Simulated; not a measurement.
# Tl2, a composed functional: a self-consistent calculation at fixed positions

Program: an electronic-structure code (development build), plane waves with its own PAW datasets. The system is an isolated atom, molecule or cluster in a periodic box.

## Input

Lengths are in Å, energies in eV and positions fractional. Keys for the starting density, mixing and convergence are left out.

```yaml
crystal:
  lattice:
    - [14.321274, 0.0, 0.0]
    - [0.0, 12.617978, 0.0]
    - [0.0, 0.0, 10.462797]
  atoms:
    - { symbol: Tl, position: [0.563853, 0.768742, 0.549626] }
    - { symbol: Tl, position: [0.359096, 0.853222, 0.692609] }
kpoints:
  mp_grid: { grid: [1, 1, 1], shift: [0.0, 0.0, 0.0] }
magnetization:
  spin_polarized: false
scf:
  occupations: { method: fermi_dirac }
  lower_state_search: "off"
hamiltonian:
  pseudopotentials: { kind: paw }
  xc: { exchange: { pbe: 0.9, rpw86: 0.1 }, correlation: pbe }
basis:
  ecutwfc: 420
```

## Result

- Free energy: -22902.0242 eV per cell, -11451.0121 eV per atom (its zero depends on the PAW datasets)
- Energy extrapolated to zero smearing: -22901.8644 eV per cell
- Valence electrons: 26
- k-points at the start of the run: 1
- Spin: not polarised

Electrons near each atom are the smooth valence density's integral over a sphere (radii in Å: Tl 1.40). The spheres may overlap, only waves up to 11 Å⁻¹ are summed, and the values aren't ionic charges.

| Atom | Electrons |
|---|---|
| Tl 1 | 11.15 |
| Tl 2 | 11.15 |

Long-wave Fourier components of the smooth valence density, as its integral over the cell times exp(-iG·r), in electrons:

| h k l | d, Å | Re | Im |
|---|---|---|---|
| 1 0 0 | 14.321 | -19.5 | -4.81 |
| 0 1 0 | 12.618 | 8.98 | 22.3 |
| 0 0 1 | 10.463 | -15.9 | 15.2 |
| 1 1 0 | 9.467 | -3.15 | -22.2 |
| 1 -1 0 | 9.467 | -8.62 | 11.9 |
| 1 0 1 | 8.448 | 20.2 | -11.5 |
| 1 0 -1 | 8.448 | 5.81 | 9.10 |
| 0 1 1 | 8.054 | -16.1 | -7.31 |
| 0 1 -1 | 8.054 | 8.51 | -21.4 |
| 2 0 0 | 7.161 | 5.61 | 2.95 |
| 1 1 1 | 7.020 | 17.8 | 14.1 |
| 1 1 -1 | 7.020 | -8.90 | 12.5 |
| 1 -1 1 | 7.020 | -2.76 | -20.2 |
| 1 -1 -1 | 7.020 | 4.66 | -0.87 |

This state isn't known to be the ground state.
